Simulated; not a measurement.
# AgCd2Au, r2SCAN: a self-consistent calculation at fixed positions

Program: an electronic-structure code (development build), plane waves with its own PAW datasets. The cell is strained, with displaced atoms. It was generated, and needn't be a real material.

## Input

Lengths are in Å, energies in eV and positions fractional. Keys for the starting density, mixing and convergence are left out.

```yaml
crystal:
  lattice:
    - [0.043153, 3.294142, 3.349324]
    - [3.377494, 0.036646, 3.355831]
    - [3.404469, 3.327624, 0.009671]
  atoms:
    - { symbol: Ag, position: [0.123385, 0.940967, 0.87802] }
    - { symbol: Cd, position: [0.215106, 0.259726, 0.24795] }
    - { symbol: Cd, position: [0.787863, 0.771851, 0.672747] }
    - { symbol: Au, position: [0.54628, 0.580932, 0.569077] }
kpoints:
  mp_grid: { grid: [5, 5, 5], shift: [0.5, 0.0, 0.5] }
magnetization:
  spin_polarized: false
scf:
  occupations: { method: fermi_dirac }
  lower_state_search: "off"
hamiltonian:
  pseudopotentials: { kind: paw }
  xc: r2scan
basis:
  ecutwfc: 500
```

## Result

- Free energy: -37299.6506 eV per cell, -9324.9126 eV per atom (its zero depends on the PAW datasets)
- Energy extrapolated to zero smearing: -37299.6380 eV per cell
- Valence electrons: 78
- k-points at the start of the run: 63
- Spin: not polarised

Electrons near each atom are the smooth valence density's integral over a sphere (radii in Å: Ag 1.40, Cd 1.40, Au 1.40). The spheres may overlap, only waves up to 11 Å⁻¹ are summed, and the values aren't ionic charges.

| Atom | Electrons |
|---|---|
| Ag 1 | 18.54 |
| Cd 2 | 18.97 |
| Cd 3 | 19.41 |
| Au 4 | 18.58 |

Long-wave Fourier components of the smooth valence density, as its integral over the cell times exp(-iG·r), in electrons:

| h k l | d, Å | Re | Im |
|---|---|---|---|
| 1 1 1 | 3.886 | 8.18 | 18.4 |
| 0 0 1 | 3.872 | -9.24 | 14.3 |
| 0 1 0 | 3.830 | 2.56 | 12.0 |
| 1 0 0 | 3.820 | 3.99 | -6.27 |
| 0 1 1 | 3.369 | -14.8 | -2.26 |
| 1 1 0 | 3.348 | -6.20 | -11.6 |
| 1 0 1 | 3.292 | -4.80 | -15.3 |
| 1 2 1 | 2.380 | 28.3 | -1.14 |
| 1 1 2 | 2.380 | 23.6 | 8.55 |
| 1 0 -1 | 2.369 | 28.4 | -14.0 |
| 2 1 1 | 2.348 | 30.8 | -10.2 |
| 0 1 -1 | 2.346 | 38.2 | -11.8 |
| 1 -1 0 | 2.330 | 34.1 | -5.32 |
| 1 2 2 | 2.041 | 1.74 | 13.6 |

This state isn't known to be the ground state.
